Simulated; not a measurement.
# TiO3Lu, BLYP: a self-consistent calculation at fixed positions

Program: an electronic-structure code (development build), plane waves with its own PAW datasets. The cell is a known structure type with other elements put in, at an estimated volume. It was generated, and needn't be a real material.

## Input

Lengths are in Å, energies in eV and positions fractional. Keys for the starting density, mixing and convergence are left out.

```yaml
crystal:
  lattice:
    - [3.685563, 0.0, 0.0]
    - [0.0, 3.685563, 0.0]
    - [0.0, 0.0, 3.685563]
  atoms:
    - { symbol: Ti, position: [0.5, 0.5, 0.5] }
    - { symbol: O, position: [0.5, 0.5, 0.0] }
    - { symbol: O, position: [0.0, 0.5, 0.5] }
    - { symbol: O, position: [0.5, 0.0, 0.5] }
    - { symbol: Lu, position: [0.0, 0.0, 0.0] }
kpoints:
  mp_grid: { grid: [5, 5, 5], shift: [0.0, 0.0, 0.0] }
magnetization:
  spin_polarized: false
scf:
  occupations: { method: methfessel_paxton, width: 0.1273 }
  lower_state_search: "off"
hamiltonian:
  pseudopotentials: { kind: paw }
  xc: blyp
basis:
  ecutwfc: 420
```

## Result

- Free energy: -18975.7157 eV per cell, -3795.1431 eV per atom (its zero depends on the PAW datasets)
- Energy extrapolated to zero smearing: -18975.7156 eV per cell
- Valence electrons: 55
- k-points at the start of the run: 10
- Spin: not polarised

Electrons near each atom are the smooth valence density's integral over a sphere (radii in Å: Ti 1.40, O 0.95, Lu 1.40). The spheres may overlap, only waves up to 11 Å⁻¹ are summed, and the values aren't ionic charges.

| Atom | Electrons |
|---|---|
| Ti 1 | 13.55 |
| O 2 | 5.89 |
| O 3 | 5.89 |
| O 4 | 5.89 |
| Lu 5 | 22.79 |

Long-wave Fourier components of the smooth valence density, as the integral over the cell of the density times exp(-iG·r), in electrons:

| h k l | d, Å | Re | Im |
|---|---|---|---|
| 0 0 1 | 3.686 | 5.56 | 0.00 |
| 0 1 0 | 3.686 | 5.56 | 0.00 |
| 1 0 0 | 3.686 | 5.56 | 0.00 |
| 0 1 1 | 2.606 | 18.1 | 0.00 |
| 0 1 -1 | 2.606 | 18.1 | 0.00 |
| 1 0 1 | 2.606 | 18.1 | 0.00 |
| 1 0 -1 | 2.606 | 18.1 | 0.00 |
| 1 1 0 | 2.606 | 18.1 | 0.00 |
| 1 -1 0 | 2.606 | 18.1 | 0.00 |
| 1 1 1 | 2.128 | 18.1 | 0.00 |
| 1 1 -1 | 2.128 | 18.1 | 0.00 |
| 1 -1 1 | 2.128 | 18.1 | 0.00 |
| 1 -1 -1 | 2.128 | 18.1 | 0.00 |
| 0 0 2 | 1.843 | 24.0 | 0.00 |

This state isn't known to be the ground state.
